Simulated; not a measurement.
# Ge2Se2, PBE: a self-consistent calculation at fixed positions

Program: an electronic-structure code (development build), plane waves with its own PAW datasets. The cell is a known structure type with other elements put in, then strained and with its atoms displaced. It was generated, and needn't be a real material.

## Input

Lengths are in Å, energies in eV and positions fractional. Keys for the starting density, mixing and convergence are left out.

```yaml
crystal:
  lattice:
    - [2.074736, 3.496993, 0.026029]
    - [-2.120277, 3.523286, 0.023832]
    - [0.003586, 0.046982, 6.647933]
  atoms:
    - { symbol: Ge, position: [0.6786, 0.662125, 0.007041] }
    - { symbol: Ge, position: [0.335118, 0.355856, 0.488682] }
    - { symbol: Se, position: [0.676319, 0.657226, 0.373736] }
    - { symbol: Se, position: [0.359946, 0.301661, 0.850638] }
kpoints:
  mp_grid: { grid: [5, 5, 3], shift: [0.0, 0.0, 0.5] }
magnetization:
  spin_polarized: false
scf:
  occupations: { method: fermi_dirac }
  lower_state_search: "off"
hamiltonian:
  pseudopotentials: { kind: paw }
  xc: pbe
basis:
  ecutwfc: 420
```

## Result

- Free energy: -19527.0772 eV per cell, -4881.7693 eV per atom (its zero depends on the PAW datasets)
- Energy extrapolated to zero smearing: -19527.0654 eV per cell
- Valence electrons: 60
- k-points at the start of the run: 38
- Spin: not polarised

Electrons near each atom are the smooth valence density's integral over a sphere (radii in Å: Ge 1.40, Se 1.40). The spheres may overlap, only waves up to 11 Å⁻¹ are summed, and the values aren't ionic charges.

| Atom | Electrons |
|---|---|
| Ge 1 | 12.84 |
| Ge 2 | 13.00 |
| Se 3 | 15.24 |
| Se 4 | 15.13 |

Long-wave Fourier components of the smooth valence density, as its integral over the cell times exp(-iG·r), in electrons:

| h k l | d, Å | Re | Im |
|---|---|---|---|
| 0 0 1 | 6.647 | -1.60 | -0.08 |
| 0 1 0 | 3.621 | -22.6 | -0.72 |
| 1 0 0 | 3.581 | -23.0 | 1.92 |
| 1 1 0 | 3.510 | -21.7 | 0.74 |
| 0 0 2 | 3.324 | 16.5 | 23.2 |
| 0 1 1 | 3.188 | 18.3 | 5.53 |
| 0 1 -1 | 3.172 | -12.0 | 1.14 |
| 1 0 1 | 3.163 | 14.0 | 3.61 |
| 1 0 -1 | 3.142 | -13.8 | 6.86 |
| 1 1 1 | 3.122 | -15.5 | -5.30 |
| 1 1 -1 | 3.086 | 12.9 | -4.76 |
| 0 1 2 | 2.456 | -6.45 | -5.25 |
| 1 0 2 | 2.446 | -5.89 | -7.72 |
| 0 1 -2 | 2.441 | -10.9 | 11.4 |

This state isn't known to be the ground state.
